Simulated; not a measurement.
# Rb2Si2H8, a composed functional: a self-consistent calculation at fixed positions

Program: an electronic-structure code (development build), plane waves with its own PAW datasets. The cell is a known structure type with other elements put in, then strained and with its atoms displaced. It was generated, and needn't be a real material.

## Input

Lengths are in Å, energies in eV and positions fractional. Keys for the starting density, mixing and convergence are left out.

```yaml
crystal:
  lattice:
    - [5.829897, -0.059125, 0.012214]
    - [-0.059125, 5.791246, 0.005189]
    - [0.008899, 0.003781, 4.262937]
  atoms:
    - { symbol: Rb, position: [0.248418, 0.246139, 0.348657] }
    - { symbol: Rb, position: [0.745176, 0.741353, 0.661296] }
    - { symbol: Si, position: [0.249591, 0.74812, 0.004481] }
    - { symbol: Si, position: [0.762654, 0.248537, 0.998366] }
    - { symbol: H, position: [0.422798, 0.752383, 0.178757] }
    - { symbol: H, position: [0.74621, 0.429585, 0.181544] }
    - { symbol: H, position: [0.079176, 0.750262, 0.179736] }
    - { symbol: H, position: [0.754938, 0.070646, 0.177765] }
    - { symbol: H, position: [0.929028, 0.24549, 0.819271] }
    - { symbol: H, position: [0.253636, 0.571789, 0.83399] }
    - { symbol: H, position: [0.573347, 0.255575, 0.826141] }
    - { symbol: H, position: [0.253439, 0.924936, 0.832728] }
kpoints:
  mp_grid: { grid: [3, 3, 4], shift: [0.0, 0.0, 0.5] }
magnetization:
  spin_polarized: false
scf:
  occupations: { method: fermi_dirac, width: 0.0217 }
  lower_state_search: "off"
hamiltonian:
  pseudopotentials: { kind: paw }
  xc: { exchange: { rpbe: 0.75, pbe: 0.25 }, correlation: vwn5 }
basis:
  ecutwfc: 420
```

## Result

- Free energy: -8059.6177 eV per cell, -671.6348 eV per atom (its zero depends on the PAW datasets)
- Energy extrapolated to zero smearing: -8059.6140 eV per cell
- Valence electrons: 34
- k-points at the start of the run: 18
- Spin: not polarised

Electrons near each atom are the smooth valence density's integral over a sphere (radii in Å: Rb 1.40, Si 1.40, H 0.66). The spheres may overlap, only waves up to 11 Å⁻¹ are summed, and the values aren't ionic charges.

| Atom | Electrons |
|---|---|
| Rb 1 | 7.54 |
| Rb 2 | 7.55 |
| Si 3 | 5.24 |
| Si 4 | 5.07 |
| H 5 | 0.92 |
| H 6 | 0.88 |
| H 7 | 0.93 |
| H 8 | 0.90 |
| H 9 | 0.93 |
| H 10 | 0.92 |
| H 11 | 0.87 |
| H 12 | 0.92 |

Long-wave Fourier components of the smooth valence density, as its integral over the cell times exp(-iG·r), in electrons:

| h k l | d, Å | Re | Im |
|---|---|---|---|
| 1 0 0 | 5.829 | 0.06 | -0.05 |
| 0 1 0 | 5.790 | -0.22 | 0.01 |
| 0 0 1 | 4.263 | 0.82 | 0.10 |
| 1 -1 0 | 4.150 | 4.29 | 0.01 |
| 1 1 0 | 4.067 | -4.07 | -0.82 |
| 1 0 1 | 3.448 | -6.53 | -0.08 |
| 0 1 1 | 3.436 | -6.32 | -0.01 |
| 1 0 -1 | 3.434 | 6.77 | 0.29 |
| 0 1 -1 | 3.430 | 6.45 | 0.63 |
| 1 -1 1 | 2.976 | -7.98 | 0.44 |
| 1 -1 -1 | 2.971 | -7.97 | -0.02 |
| 1 1 1 | 2.949 | 8.11 | 0.03 |
| 1 1 -1 | 2.936 | 7.71 | 0.41 |
| 2 0 0 | 2.914 | -11.2 | -0.10 |

This state isn't known to be the ground state.
